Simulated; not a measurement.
# NaBr6YCs2, PBE0: a self-consistent calculation at fixed positions

Program: an electronic-structure code (development build), plane waves with its own PAW datasets. The cell matches entry 4344488 of the Crystallography Open Database, at 1.024 times its volume per atom.

## Input

Lengths are in Å, energies in eV and positions fractional. Keys for the starting density, mixing and convergence are left out.

```yaml
crystal:
  lattice:
    - [0.0, 5.697606, 5.697606]
    - [5.697606, 0.0, 5.697606]
    - [5.697606, 5.697606, 0.0]
  atoms:
    - { symbol: Na, position: [0.5, 0.5, 0.5] }
    - { symbol: Br, position: [0.7554, 0.2446, 0.2446] }
    - { symbol: Br, position: [0.2446, 0.7554, 0.2446] }
    - { symbol: Br, position: [0.2446, 0.7554, 0.7554] }
    - { symbol: Br, position: [0.7554, 0.2446, 0.7554] }
    - { symbol: Br, position: [0.2446, 0.2446, 0.7554] }
    - { symbol: Br, position: [0.7554, 0.7554, 0.2446] }
    - { symbol: "Y", position: [0.0, 0.0, 0.0] }
    - { symbol: Cs, position: [0.25, 0.25, 0.25] }
    - { symbol: Cs, position: [0.75, 0.75, 0.75] }
kpoints:
  mp_grid: { grid: [2, 2, 2], shift: [0, 0, 0] }
magnetization:
  spin_polarized: false
scf:
  occupations: { method: fermi_dirac, width: 0.0134 }
hamiltonian:
  pseudopotentials: { kind: paw }
  xc: pbe0
basis:
  ecutwfc: 420
```

## Result

The hybrid ran on the mesh above. Its free energy and density were then corrected to a 3×3×3 mesh, by adding the change that a PBE run showed between the two meshes.

- Free energy: -33416.4436 eV per cell, -3341.6444 eV per atom (its zero depends on the PAW datasets)
- Valence electrons: 80
- k-points at the start of the run: 3
- Spin: not polarised

Electrons near each atom are the smooth valence density's integral over a sphere (radii in Å: Na 1.40, Br 1.40, Y 1.40, Cs 1.40). The spheres may overlap, only waves up to 11 Å⁻¹ are summed, and the values aren't ionic charges.

| Atom | Electrons |
|---|---|
| Na 1 | 8.24 |
| Br 2 | 6.14 |
| Br 3 | 6.14 |
| Br 4 | 6.14 |
| Br 5 | 6.14 |
| Br 6 | 6.14 |
| Br 7 | 6.14 |
| Y 8 | 8.72 |
| Cs 9 | 6.67 |
| Cs 10 | 6.67 |

Long-wave Fourier components of the smooth valence density, as its integral over the cell times exp(-iG·r), in electrons:

| h k l | d, Å | Re | Im |
|---|---|---|---|
| 0 0 1 | 6.579 | 1.95 | 0.00 |
| 0 1 0 | 6.579 | 1.95 | 0.00 |
| 1 0 0 | 6.579 | 1.95 | 0.00 |
| 1 1 1 | 6.579 | 1.95 | 0.00 |
| 0 1 1 | 5.698 | 14.9 | 0.00 |
| 1 0 1 | 5.698 | 14.9 | 0.00 |
| 1 1 0 | 5.698 | 14.9 | 0.00 |
| 0 1 -1 | 4.029 | 14.7 | 0.00 |
| 1 0 -1 | 4.029 | 14.7 | 0.00 |
| 1 1 2 | 4.029 | 14.7 | 0.00 |
| 1 -1 0 | 4.029 | 14.7 | 0.00 |
| 1 2 1 | 4.029 | 14.7 | 0.00 |
| 2 1 1 | 4.029 | 14.7 | 0.00 |
| 0 1 2 | 3.436 | -1.31 | 0.00 |

This state isn't known to be the ground state.
